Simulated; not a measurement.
# LiNiF6Mg2In2, PBE: a self-consistent calculation at fixed positions

Program: an electronic-structure code (development build), plane waves with its own PAW datasets. The cell is a stack of two films. It was generated, and needn't be a real material.

## Input

Lengths are in Å, energies in eV and positions fractional. Keys for the starting density, mixing and convergence are left out.

```yaml
crystal:
  lattice:
    - [4.631013, 0.004879, -0.131006]
    - [1.236877, 4.282756, 0.106381]
    - [-0.260492, 0.296018, 9.246216]
  atoms:
    - { symbol: Li, position: [0.161931, 0.180848, 0.425776] }
    - { symbol: Ni, position: [0.827654, 0.825536, 0.178633] }
    - { symbol: F, position: [0.16002, 0.797249, 0.058784] }
    - { symbol: F, position: [0.540298, 0.15714, 0.060275] }
    - { symbol: F, position: [0.785494, 0.554855, 0.058617] }
    - { symbol: F, position: [0.516765, 0.870045, 0.306702] }
    - { symbol: F, position: [0.119171, 0.522218, 0.296785] }
    - { symbol: F, position: [0.88503, 0.118754, 0.30168] }
    - { symbol: Mg, position: [0.633725, 0.724698, 0.855871] }
    - { symbol: Mg, position: [0.643858, 0.221824, 0.637438] }
    - { symbol: In, position: [0.16656, 0.747088, 0.632123] }
    - { symbol: In, position: [0.117894, 0.232134, 0.857858] }
kpoints:
  mp_grid: { grid: [4, 4, 2], shift: [0.5, 0.0, 0.5] }
magnetization:
  spin_polarized: false
scf:
  occupations: { method: fermi_dirac, width: 0.1473 }
  lower_state_search: "off"
hamiltonian:
  pseudopotentials: { kind: paw }
  xc: pbe
basis:
  ecutwfc: 420
```

## Result

- Free energy: -25935.5261 eV per cell, -2161.2938 eV per atom (its zero depends on the PAW datasets)
- Energy extrapolated to zero smearing: -25935.3618 eV per cell
- Valence electrons: 109
- k-points at the start of the run: 16
- Spin: not polarised

Electrons near each atom are the smooth valence density's integral over a sphere (radii in Å: Li 1.40, Ni 1.38, F 0.96, Mg 1.40, In 1.40). The spheres may overlap, only waves up to 11 Å⁻¹ are summed, and the values aren't ionic charges.

| Atom | Electrons |
|---|---|
| Li 1 | 3.66 |
| Ni 2 | 18.85 |
| F 3 | 6.63 |
| F 4 | 6.63 |
| F 5 | 6.77 |
| F 6 | 6.63 |
| F 7 | 6.66 |
| F 8 | 6.69 |
| Mg 9 | 9.10 |
| Mg 10 | 8.94 |
| In 11 | 11.54 |
| In 12 | 11.40 |

Long-wave Fourier components of the smooth valence density, as its integral over the cell times exp(-iG·r), in electrons:

| h k l | d, Å | Re | Im |
|---|---|---|---|
| 0 0 1 | 9.220 | 16.7 | -11.0 |
| 0 0 2 | 4.610 | -16.2 | -12.1 |
| 1 0 0 | 4.439 | 11.7 | 11.9 |
| 0 1 0 | 4.275 | 11.0 | 15.7 |
| 1 0 -1 | 4.118 | -12.7 | 18.6 |
| 0 1 1 | 3.978 | 12.6 | -0.53 |
| 1 0 1 | 3.891 | 14.7 | 1.92 |
| 0 1 -1 | 3.785 | -13.4 | 15.2 |
| 1 1 0 | 3.631 | -8.32 | 10.1 |
| 1 1 -1 | 3.383 | -28.5 | -16.8 |
| 1 1 1 | 3.374 | -1.64 | 5.37 |
| 1 0 -2 | 3.320 | -17.0 | -7.00 |
| 0 1 2 | 3.241 | 7.93 | -10.2 |
| 1 0 2 | 3.088 | 3.83 | -8.01 |

This state isn't known to be the ground state.
